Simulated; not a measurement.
# Ru2Sb4, r2SCAN with spin-orbit coupling: a self-consistent calculation at fixed positions

Program: an electronic-structure code (development build), plane waves with its own PAW datasets. The cell is a crystal's, with a point defect. It was generated, and needn't be a real material.

## Input

Lengths are in Å, energies in eV and positions fractional. Keys for the starting density, mixing and convergence are left out.

```yaml
crystal:
  lattice:
    - [5.9133, -0.014873, -0.01114]
    - [-0.016679, 6.667419, 0.002478]
    - [-0.005951, 0.00118, 3.164149]
  atoms:
    - { symbol: Ru, position: [0.021534, 0.989794, 0.895638], spin: 2, spin_axis: [-0.00188, 0.00037, 1.0] }
    - { symbol: Sb, position: [0.49024, 0.497417, 0.576801] }
    - { symbol: Ru, position: [0.176955, 0.316701, 0.133334], spin: -2, spin_axis: [-0.00188, 0.00037, 1.0] }
    - { symbol: Sb, position: [0.815994, 0.6624, 0.962734] }
    - { symbol: Sb, position: [0.716426, 0.16296, 0.560574] }
    - { symbol: Sb, position: [0.38166, 0.858996, 0.435071] }
kpoints:
  mp_grid: { grid: [3, 3, 6], shift: [0.5, 0.5, 0.0] }
magnetization:
  noncollinear: true
  spin_orbit: true
scf:
  occupations: { method: fermi_dirac }
hamiltonian:
  pseudopotentials: { kind: paw_fr }
  xc: r2scan
basis:
  ecutwfc: 500
```

## Result

- Free energy: -37716.2440 eV per cell, -6286.0407 eV per atom (its zero depends on the PAW datasets)
- Energy extrapolated to zero smearing: -37716.1767 eV per cell
- Valence electrons: 92
- k-points at the start of the run: 54
- Spin: spinor wavefunctions
- Total spin moment of the cell: about (0.0, 0.0, -1.0) μB

Electrons near each atom are the smooth valence density's integral over a sphere (radii in Å: Ru 1.40, Sb 1.40). The spheres may overlap, only waves up to 11 Å⁻¹ are summed, and the values aren't ionic charges. The spin moments are the program's own, under a smooth weight round each atom that overlaps its neighbours', so an atom can show some of a neighbour's spin and they needn't add up to the total.

| Atom | Electrons | Spin moment (x, y, z), μB |
|---|---|---|
| Ru 1 | 15.42 | 0.00, 0.00, -0.19 |
| Sb 2 | 13.60 | 0.00, 0.00, 0.01 |
| Ru 3 | 14.99 | 0.00, 0.00, -0.72 |
| Sb 4 | 13.35 | 0.00, 0.00, 0.02 |
| Sb 5 | 13.36 | 0.00, 0.00, 0.00 |
| Sb 6 | 13.30 | 0.00, 0.00, 0.00 |

Long-wave Fourier components of the smooth valence density, as its integral over the cell times exp(-iG·r), in electrons:

| h k l | d, Å | Re | Im |
|---|---|---|---|
| 0 1 0 | 6.667 | 3.60 | -2.20 |
| 1 0 0 | 5.913 | 0.39 | 0.34 |
| 1 -1 0 | 4.435 | 16.2 | 3.69 |
| 1 1 0 | 4.413 | 8.94 | -5.53 |
| 0 2 0 | 3.334 | 2.39 | 1.90 |
| 0 0 1 | 3.164 | -1.44 | 4.94 |
| 2 0 0 | 2.957 | -1.02 | 2.60 |
| 1 -2 0 | 2.910 | -28.3 | 1.32 |
| 1 2 0 | 2.898 | 25.0 | -6.05 |
| 0 1 1 | 2.859 | -3.95 | 5.71 |
| 0 1 -1 | 2.858 | 1.87 | -0.28 |
| 1 0 -1 | 2.794 | 39.8 | -2.16 |
| 1 0 1 | 2.785 | 15.6 | 0.41 |
| 2 -1 0 | 2.708 | 22.3 | -7.64 |

This state isn't known to be the ground state.
